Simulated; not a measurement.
# K2Cl6PbI, PBE: a self-consistent calculation at fixed positions

Program: an electronic-structure code (development build), plane waves with its own PAW datasets. The cell is a crystal's, with a point defect. It was generated, and needn't be a real material.

## Input

Lengths are in Å, energies in eV and positions fractional. Keys for the starting density, mixing and convergence are left out.

```yaml
crystal:
  lattice:
    - [0.002396, 5.180101, 5.178502]
    - [5.18079, -0.000609, 5.181507]
    - [5.178345, 5.180661, 0.001836]
  atoms:
    - { symbol: K, position: [0.303442, 0.237129, 0.205579] }
    - { symbol: K, position: [0.736654, 0.770995, 0.710127] }
    - { symbol: Cl, position: [0.794509, 0.219019, 0.245833] }
    - { symbol: Cl, position: [0.249745, 0.790971, 0.203622] }
    - { symbol: Cl, position: [0.259753, 0.744358, 0.723272] }
    - { symbol: Cl, position: [0.803518, 0.204991, 0.759643] }
    - { symbol: Cl, position: [0.254408, 0.211389, 0.743167] }
    - { symbol: Cl, position: [0.800891, 0.794076, 0.225998] }
    - { symbol: Pb, position: [0.935508, 0.020727, 0.024132] }
    - { symbol: I, position: [0.430499, 0.552454, 0.553142] }
kpoints:
  mp_grid: { grid: [3, 3, 3], shift: [0.0, 0.0, 0.0] }
magnetization:
  spin_polarized: false
scf:
  occupations: { method: methfessel_paxton, width: 0.266 }
  lower_state_search: "off"
hamiltonian:
  pseudopotentials: { kind: paw }
  xc: pbe
basis:
  ecutwfc: 420
```

## Result

- Free energy: -28968.5732 eV per cell, -2896.8573 eV per atom (its zero depends on the PAW datasets)
- Energy extrapolated to zero smearing: -28968.5675 eV per cell
- Valence electrons: 91
- k-points at the start of the run: 14
- Spin: not polarised

Electrons near each atom are the smooth valence density's integral over a sphere (radii in Å: K 1.40, Cl 1.28, Pb 1.40, I 1.40). The spheres may overlap, only waves up to 11 Å⁻¹ are summed, and the values aren't ionic charges.

| Atom | Electrons |
|---|---|
| K 1 | 7.77 |
| K 2 | 7.78 |
| Cl 3 | 6.38 |
| Cl 4 | 6.28 |
| Cl 5 | 6.88 |
| Cl 6 | 6.51 |
| Cl 7 | 6.27 |
| Cl 8 | 6.86 |
| Pb 9 | 13.24 |
| I 10 | 15.84 |

Long-wave Fourier components of the smooth valence density, as its integral over the cell times exp(-iG·r), in electrons:

| h k l | d, Å | Re | Im |
|---|---|---|---|
| 0 1 0 | 5.983 | 6.44 | 3.14 |
| 1 1 1 | 5.982 | 2.34 | 3.99 |
| 0 0 1 | 5.979 | -0.33 | 3.30 |
| 1 0 0 | 5.978 | -0.77 | -2.28 |
| 1 0 1 | 5.181 | 22.3 | 1.03 |
| 1 1 0 | 5.179 | 22.6 | 6.02 |
| 0 1 1 | 5.178 | 19.5 | -14.8 |
| 1 2 1 | 3.664 | 23.3 | -6.09 |
| 0 1 -1 | 3.663 | 23.9 | -1.17 |
| 1 -1 0 | 3.663 | 19.7 | 14.0 |
| 1 1 2 | 3.663 | 20.8 | -3.99 |
| 2 1 1 | 3.662 | 22.8 | 9.36 |
| 1 0 -1 | 3.660 | 18.1 | 10.6 |
| 1 -1 1 | 3.124 | -6.54 | -2.10 |

This state isn't known to be the ground state.
